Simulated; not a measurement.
# Sr2In3C4, LDA: a self-consistent calculation at fixed positions

Program: an electronic-structure code (development build), plane waves with its own PAW datasets. The cell is a crystal's, with a point defect. It was generated, and needn't be a real material.

## Input

Lengths are in Å, energies in eV and positions fractional. Keys for the starting density, mixing and convergence are left out.

```yaml
crystal:
  lattice:
    - [1.943086, 3.36657, 0.058342]
    - [-1.861805, 3.319642, 0.061557]
    - [-0.013986, 0.301139, 17.120119]
  atoms:
    - { symbol: Sr, position: [0.958339, 0.013709, 0.498602] }
    - { symbol: Sr, position: [0.076089, 0.966463, 0.997497] }
    - { symbol: In, position: [0.633281, 0.716805, 0.338648] }
    - { symbol: In, position: [0.380014, 0.280008, 0.862165] }
    - { symbol: In, position: [0.282898, 0.316167, 0.678154] }
    - { symbol: C, position: [0.42534, 0.234732, 0.392052] }
    - { symbol: C, position: [0.736972, 0.750112, 0.879075] }
    - { symbol: C, position: [0.410729, 0.178135, 0.10696] }
    - { symbol: C, position: [0.654967, 0.679133, 0.611487] }
kpoints:
  mp_grid: { grid: [5, 6, 1], shift: [0.0, 0.5, 0.0] }
magnetization:
  spin_polarized: false
scf:
  occupations: { method: fermi_dirac }
  lower_state_search: "off"
hamiltonian:
  pseudopotentials: { kind: paw }
  xc: lda
total_charge: 1
basis:
  ecutwfc: 420
```

## Result

- Free energy: -24222.2814 eV per cell, -2691.3646 eV per atom (its zero depends on the PAW datasets)
- Energy extrapolated to zero smearing: -24222.1477 eV per cell
- Valence electrons: 74
- k-points at the start of the run: 15
- Spin: not polarised

Electrons near each atom are the smooth valence density's integral over a sphere (radii in Å: Sr 1.40, In 1.40, C 1.06). The spheres may overlap, only waves up to 11 Å⁻¹ are summed, and the values aren't ionic charges.

| Atom | Electrons |
|---|---|
| Sr 1 | 8.04 |
| Sr 2 | 8.07 |
| In 3 | 11.53 |
| In 4 | 11.98 |
| In 5 | 11.31 |
| C 6 | 3.51 |
| C 7 | 3.72 |
| C 8 | 2.97 |
| C 9 | 3.27 |

Long-wave Fourier components of the smooth valence density, as its integral over the cell times exp(-iG·r), in electrons:

| h k l | d, Å | Re | Im |
|---|---|---|---|
| 0 0 1 | 17.112 | -4.18 | 10.7 |
| 0 0 2 | 8.556 | 5.46 | 13.6 |
| 0 0 3 | 5.704 | 11.6 | 1.81 |
| 0 0 4 | 4.278 | -16.1 | -1.20 |
| 0 0 5 | 3.422 | -11.9 | -6.30 |
| 1 0 0 | 3.341 | -9.61 | -6.24 |
| 1 1 0 | 3.341 | -13.2 | 5.71 |
| 1 1 1 | 3.301 | -10.2 | -1.29 |
| 1 0 1 | 3.289 | 12.2 | -6.53 |
| 0 1 0 | 3.272 | 3.93 | -6.61 |
| 1 0 -1 | 3.270 | -11.2 | -7.01 |
| 1 1 -1 | 3.257 | 12.2 | 10.0 |
| 0 1 1 | 3.225 | 15.5 | -8.10 |
| 0 1 -1 | 3.202 | -10.2 | 0.08 |

This state isn't known to be the ground state.
